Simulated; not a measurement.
# Co2, PBE: a self-consistent calculation at fixed positions

Program: an electronic-structure code (development build), plane waves with its own PAW datasets. The cell is a known structure type with other elements put in, at an estimated volume. It was generated, and needn't be a real material.

## Input

Lengths are in Å, energies in eV and positions fractional. Keys for the starting density, mixing and convergence are left out.

```yaml
crystal:
  lattice:
    - [1.27665, 2.211221, 0.0]
    - [-1.27665, 2.211221, 0.0]
    - [0.0, 0.0, 4.031773]
  atoms:
    - { symbol: Co, position: [0.33333, 0.33334, 0.25] }
    - { symbol: Co, position: [0.66666, 0.66667, 0.75] }
kpoints:
  mp_grid: { grid: [8, 8, 5], shift: [0.0, 0.0, 0.0] }
magnetization:
  spin_polarized: false
scf:
  occupations: { method: fermi_dirac }
  lower_state_search: "off"
hamiltonian:
  pseudopotentials: { kind: paw }
  xc: pbe
basis:
  ecutwfc: 420
```

## Result

- Free energy: -10251.8129 eV per cell, -5125.9064 eV per atom (its zero depends on the PAW datasets)
- Energy extrapolated to zero smearing: -10251.7056 eV per cell
- Valence electrons: 34
- k-points at the start of the run: 30
- Spin: not polarised

Electrons near each atom are the smooth valence density's integral over a sphere (radii in Å: Co 1.39). The spheres may overlap, only waves up to 11 Å⁻¹ are summed, and the values aren't ionic charges.

| Atom | Electrons |
|---|---|
| Co 1 | 16.95 |
| Co 2 | 16.95 |

Long-wave Fourier components of the smooth valence density, as its integral over the cell times exp(-iG·r), in electrons:

| h k l | d, Å | Re | Im |
|---|---|---|---|
| 1 1 0 | 2.211 | -10.3 | 0.00 |
| 0 1 0 | 2.211 | -10.3 | 0.00 |
| 1 0 0 | 2.211 | -10.3 | 0.00 |
| 0 0 2 | 2.016 | -19.1 | 0.00 |
| 1 1 1 | 1.939 | 16.0 | 0.00 |
| 1 1 -1 | 1.939 | -16.0 | 0.00 |
| 0 1 1 | 1.939 | -16.0 | 0.00 |
| 0 1 -1 | 1.939 | 16.0 | 0.00 |
| 1 0 1 | 1.939 | -16.0 | 0.00 |
| 1 0 -1 | 1.939 | 16.0 | 0.00 |
| 0 1 2 | 1.490 | 7.02 | 0.00 |
| 0 1 -2 | 1.490 | 7.02 | 0.00 |
| 1 0 2 | 1.490 | 7.02 | 0.00 |
| 1 0 -2 | 1.490 | 7.02 | 0.00 |

This state isn't known to be the ground state.
